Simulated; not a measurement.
# Co2B2Gd, r2SCAN: a self-consistent calculation at fixed positions

Program: an electronic-structure code (development build), plane waves with its own PAW datasets. The cell is a known structure type with other elements put in, at an estimated volume. It was generated, and needn't be a real material.

## Input

Lengths are in Å, energies in eV and positions fractional. Keys for the starting density, mixing and convergence are left out.

```yaml
crystal:
  lattice:
    - [0.0, 3.572519, 0.0]
    - [3.572519, 0.0, 0.0]
    - [1.786259, 1.786259, -4.652613]
  atoms:
    - { symbol: Co, position: [0.75, 0.25, 0.5] }
    - { symbol: Co, position: [0.25, 0.75, 0.5] }
    - { symbol: B, position: [0.375, 0.375, 0.25] }
    - { symbol: B, position: [0.625, 0.625, 0.75] }
    - { symbol: Gd, position: [0.0, 0.0, 0.0] }
kpoints:
  mp_grid: { grid: [5, 5, 4], shift: [0.5, 0.5, 0.5] }
magnetization:
  spin_polarized: false
scf:
  occupations: { method: cold, width: 0.0657 }
hamiltonian:
  pseudopotentials: { kind: paw }
  xc: r2scan
basis:
  ecutwfc: 500
```

## Result

- Free energy: -19915.9144 eV per cell, -3983.1829 eV per atom (its zero depends on the PAW datasets)
- Energy extrapolated to zero smearing: -19915.9167 eV per cell
- Valence electrons: 58
- k-points at the start of the run: 50 (the crystal's symmetry wasn't imposed)
- Spin: not polarised

Electrons near each atom are the smooth valence density's integral over a sphere (radii in Å: Co 1.39, B 1.15, Gd 1.40). The spheres may overlap, only waves up to 11 Å⁻¹ are summed, and the values aren't ionic charges.

| Atom | Electrons |
|---|---|
| Co 1 | 17.23 |
| Co 2 | 17.23 |
| B 3 | 2.83 |
| B 4 | 2.83 |
| Gd 5 | 15.95 |

Long-wave Fourier components of the smooth valence density, as its integral over the cell times exp(-iG·r), in electrons:

| h k l | d, Å | Re | Im |
|---|---|---|---|
| 0 0 1 | 4.653 | -15.8 | 0.00 |
| 0 1 0 | 3.335 | 9.20 | 0.00 |
| 1 0 0 | 3.335 | 9.20 | 0.00 |
| 0 1 1 | 3.335 | 9.20 | 0.00 |
| 1 0 1 | 3.335 | 9.20 | 0.00 |
| 1 -1 0 | 2.526 | -12.0 | 0.00 |
| 1 1 1 | 2.526 | -12.0 | 0.00 |
| 0 1 -1 | 2.342 | 9.33 | 0.00 |
| 1 0 -1 | 2.342 | 9.32 | 0.00 |
| 0 1 2 | 2.342 | 9.32 | 0.00 |
| 1 0 2 | 2.342 | 9.33 | 0.00 |
| 0 0 2 | 2.326 | 27.9 | 0.00 |
| 1 1 0 | 2.220 | 28.4 | 0.00 |
| 1 -1 1 | 2.220 | 28.4 | 0.00 |

This state isn't known to be the ground state.
